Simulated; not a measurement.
# Cl, a composed functional: a self-consistent calculation at fixed positions

Program: an electronic-structure code (development build), plane waves with its own PAW datasets. The system is an isolated atom, molecule or cluster in a periodic box.

## Input

Lengths are in Å, energies in eV and positions fractional. Keys for the starting density, mixing and convergence are left out.

```yaml
crystal:
  lattice:
    - [8.944041, 0.0, 0.0]
    - [0.0, 8.791445, 0.0]
    - [0.0, 0.0, 8.712773]
  atoms:
    - { symbol: Cl, position: [0.5, 0.5, 0.5], spin: 1.4 }
  symmetry: { detect: false, time_reversal: true }
kpoints:
  mp_grid: { grid: [1, 1, 1], shift: [0, 0, 0] }
magnetization:
  spin_polarized: true
scf:
  occupations: { method: fermi_dirac, width: 0.024 }
hamiltonian:
  pseudopotentials: { kind: paw }
  xc:
    exchange: pbe
    correlation: pbe
    exx: { coeff: 0.132, omega: 0.301 }
basis:
  ecutwfc: 420
total_charge: 1
```

## Result

- Free energy: -1067.9956 eV per cell, -1067.9956 eV per atom (its zero depends on the PAW datasets)
- Valence electrons: 6
- k-points at the start of the run: 1
- Spin: collinear
- Total spin moment of the cell: about 2.0 μB

Electrons near each atom are the smooth valence density's integral over a sphere (radii in Å: Cl 1.28). The spheres may overlap, only waves up to 11 Å⁻¹ are summed, and the values aren't ionic charges. The spin moments are the program's own, from other spheres that don't overlap.

| Atom | Electrons | Spin moment, μB |
|---|---|---|
| Cl 1 | 5.29 | 2.00 |

Long-wave Fourier components of the smooth valence density, as its integral over the cell times exp(-iG·r), in electrons:

| h k l | d, Å | Re | Im |
|---|---|---|---|
| 1 0 0 | 8.944 | -5.61 | 0.00 |
| 0 1 0 | 8.791 | -5.57 | 0.00 |
| 0 0 1 | 8.713 | -5.53 | 0.00 |
| 1 1 0 | 6.270 | 5.21 | 0.00 |
| 1 -1 0 | 6.270 | 5.21 | 0.00 |
| 1 0 1 | 6.241 | 5.17 | 0.00 |
| 1 0 -1 | 6.241 | 5.18 | 0.00 |
| 0 1 1 | 6.189 | 5.21 | 0.00 |
| 0 1 -1 | 6.189 | 5.06 | 0.00 |
| 1 1 1 | 5.089 | -4.87 | 0.00 |
| 1 1 -1 | 5.089 | -4.74 | 0.00 |
| 1 -1 1 | 5.089 | -4.73 | 0.00 |
| 1 -1 -1 | 5.089 | -4.88 | 0.00 |
| 2 0 0 | 4.472 | 4.59 | 0.00 |

This state isn't known to be the ground state.
